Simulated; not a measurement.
# Zr2Cl6EuB6, PBE: a self-consistent calculation at fixed positions

Program: an electronic-structure code (development build), plane waves with its own PAW datasets. The cell is a stack of two films. It was generated, and needn't be a real material.

## Input

Lengths are in Å, energies in eV and positions fractional. Keys for the starting density, mixing and convergence are left out.

```yaml
crystal:
  lattice:
    - [4.225275, -0.035664, 0.031582]
    - [-0.035664, 4.366282, -0.009387]
    - [0.110096, -0.032723, 14.880225]
  atoms:
    - { symbol: Zr, position: [0.525221, 0.169426, 0.094038] }
    - { symbol: Zr, position: [0.051392, 0.662847, 0.423958] }
    - { symbol: Cl, position: [0.040297, 0.644007, 0.076619] }
    - { symbol: Cl, position: [0.548716, 0.162307, 0.41453] }
    - { symbol: Cl, position: [0.530446, 0.648238, 0.255628] }
    - { symbol: Cl, position: [0.050525, 0.150616, 0.595832] }
    - { symbol: Cl, position: [0.038125, 0.126418, 0.255188] }
    - { symbol: Cl, position: [0.571806, 0.677254, 0.593061] }
    - { symbol: Eu, position: [0.042359, 0.47237, 0.895985] }
    - { symbol: B, position: [0.578443, 0.993123, 0.953734] }
    - { symbol: B, position: [0.299549, 0.000281, 0.762828] }
    - { symbol: B, position: [0.566045, 0.985404, 0.826292] }
    - { symbol: B, position: [0.897675, 0.00647, 0.757691] }
    - { symbol: B, position: [0.550193, 0.678978, 0.755959] }
    - { symbol: B, position: [0.567638, 0.279725, 0.762395] }
kpoints:
  mp_grid: { grid: [4, 4, 2], shift: [0.5, 0.5, 0.5] }
magnetization:
  spin_polarized: false
scf:
  occupations: { method: fermi_dirac }
  lower_state_search: "off"
hamiltonian:
  pseudopotentials: { kind: paw }
  xc: pbe
basis:
  ecutwfc: 420
```

## Result

- Free energy: -24541.0868 eV per cell, -1636.0725 eV per atom (its zero depends on the PAW datasets)
- Energy extrapolated to zero smearing: -24540.5651 eV per cell
- Valence electrons: 101
- k-points at the start of the run: 16
- Spin: not polarised

Electrons near each atom are the smooth valence density's integral over a sphere (radii in Å: Zr 1.40, Cl 1.28, Eu 1.40, B 1.15). The spheres may overlap, only waves up to 11 Å⁻¹ are summed, and the values aren't ionic charges.

| Atom | Electrons |
|---|---|
| Zr 1 | 9.74 |
| Zr 2 | 9.43 |
| Cl 3 | 6.20 |
| Cl 4 | 6.15 |
| Cl 5 | 6.15 |
| Cl 6 | 6.07 |
| Cl 7 | 6.15 |
| Cl 8 | 6.09 |
| Eu 9 | 14.64 |
| B 10 | 2.60 |
| B 11 | 3.61 |
| B 12 | 3.83 |
| B 13 | 2.98 |
| B 14 | 3.01 |
| B 15 | 3.35 |

Long-wave Fourier components of the smooth valence density, as its integral over the cell times exp(-iG·r), in electrons:

| h k l | d, Å | Re | Im |
|---|---|---|---|
| 0 0 1 | 14.879 | 5.67 | 0.69 |
| 0 0 2 | 7.439 | 2.68 | 7.83 |
| 0 0 3 | 4.960 | -5.93 | -1.01 |
| 0 1 0 | 4.366 | -4.56 | -2.12 |
| 1 0 0 | 4.224 | 5.00 | -1.30 |
| 0 1 -1 | 4.194 | -5.61 | -4.16 |
| 0 1 1 | 4.184 | -4.54 | -9.01 |
| 1 0 1 | 4.080 | 1.16 | 2.77 |
| 1 0 -1 | 4.048 | 2.13 | -4.50 |
| 0 1 -2 | 3.772 | -3.91 | 11.2 |
| 0 1 2 | 3.759 | -8.72 | -9.59 |
| 0 0 4 | 3.720 | -11.2 | -2.60 |
| 1 0 2 | 3.697 | 9.32 | 11.0 |
| 1 0 -2 | 3.650 | 3.28 | -13.5 |

This state isn't known to be the ground state.
